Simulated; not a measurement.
# Br4Au4, PBE: a self-consistent calculation at fixed positions

Program: an electronic-structure code (development build), plane waves with its own PAW datasets. The cell is disordered. It was generated, and needn't be a real material.

## Input

Lengths are in Å, energies in eV and positions fractional. Keys for the starting density, mixing and convergence are left out.

```yaml
crystal:
  lattice:
    - [6.972244, 0.019938, -0.075497]
    - [0.427878, 5.914845, 0.53216]
    - [0.15446, -0.279787, 5.790201]
  atoms:
    - { symbol: Br, position: [0.056445, 0.288398, 0.473519] }
    - { symbol: Br, position: [0.674675, 0.889852, 0.725632] }
    - { symbol: Br, position: [0.668404, 0.035733, 0.218927] }
    - { symbol: Br, position: [0.634308, 0.43065, 0.531841] }
    - { symbol: Au, position: [0.257713, 0.071188, 0.921653] }
    - { symbol: Au, position: [0.979371, 0.655844, 0.071884] }
    - { symbol: Au, position: [0.291852, 0.821355, 0.433495] }
    - { symbol: Au, position: [0.481748, 0.514954, 0.029593] }
kpoints:
  mp_grid: { grid: [3, 3, 3], shift: [0.5, 0.0, 0.0] }
magnetization:
  spin_polarized: false
scf:
  occupations: { method: fermi_dirac }
  lower_state_search: "off"
hamiltonian:
  pseudopotentials: { kind: paw }
  xc: pbe
basis:
  ecutwfc: 420
```

## Result

- Free energy: -63724.7370 eV per cell, -7965.5921 eV per atom (its zero depends on the PAW datasets)
- Energy extrapolated to zero smearing: -63724.6429 eV per cell
- Valence electrons: 104
- k-points at the start of the run: 14
- Spin: not polarised

Electrons near each atom are the smooth valence density's integral over a sphere (radii in Å: Br 1.40, Au 1.40). The spheres may overlap, only waves up to 11 Å⁻¹ are summed, and the values aren't ionic charges.

| Atom | Electrons |
|---|---|
| Br 1 | 5.86 |
| Br 2 | 5.86 |
| Br 3 | 5.85 |
| Br 4 | 5.86 |
| Au 5 | 17.48 |
| Au 6 | 17.48 |
| Au 7 | 17.47 |
| Au 8 | 17.48 |

Long-wave Fourier components of the smooth valence density, as its integral over the cell times exp(-iG·r), in electrons:

| h k l | d, Å | Re | Im |
|---|---|---|---|
| 1 0 0 | 6.953 | -9.24 | -20.8 |
| 0 1 0 | 5.933 | -0.28 | 17.6 |
| 0 0 1 | 5.793 | 19.9 | -8.94 |
| 1 1 0 | 4.686 | 5.47 | -11.0 |
| 1 0 1 | 4.479 | 0.87 | -5.28 |
| 1 0 -1 | 4.424 | -0.38 | 2.13 |
| 1 -1 0 | 4.359 | -1.14 | -18.7 |
| 0 1 1 | 4.235 | -0.65 | 8.58 |
| 0 1 -1 | 4.060 | -20.1 | -8.24 |
| 1 1 1 | 3.720 | -2.34 | 4.98 |
| 1 1 -1 | 3.571 | -18.7 | 18.8 |
| 1 -1 -1 | 3.522 | 21.2 | -27.8 |
| 2 0 0 | 3.477 | -0.52 | 2.50 |
| 1 -1 1 | 3.445 | 21.9 | -5.49 |

This state isn't known to be the ground state.
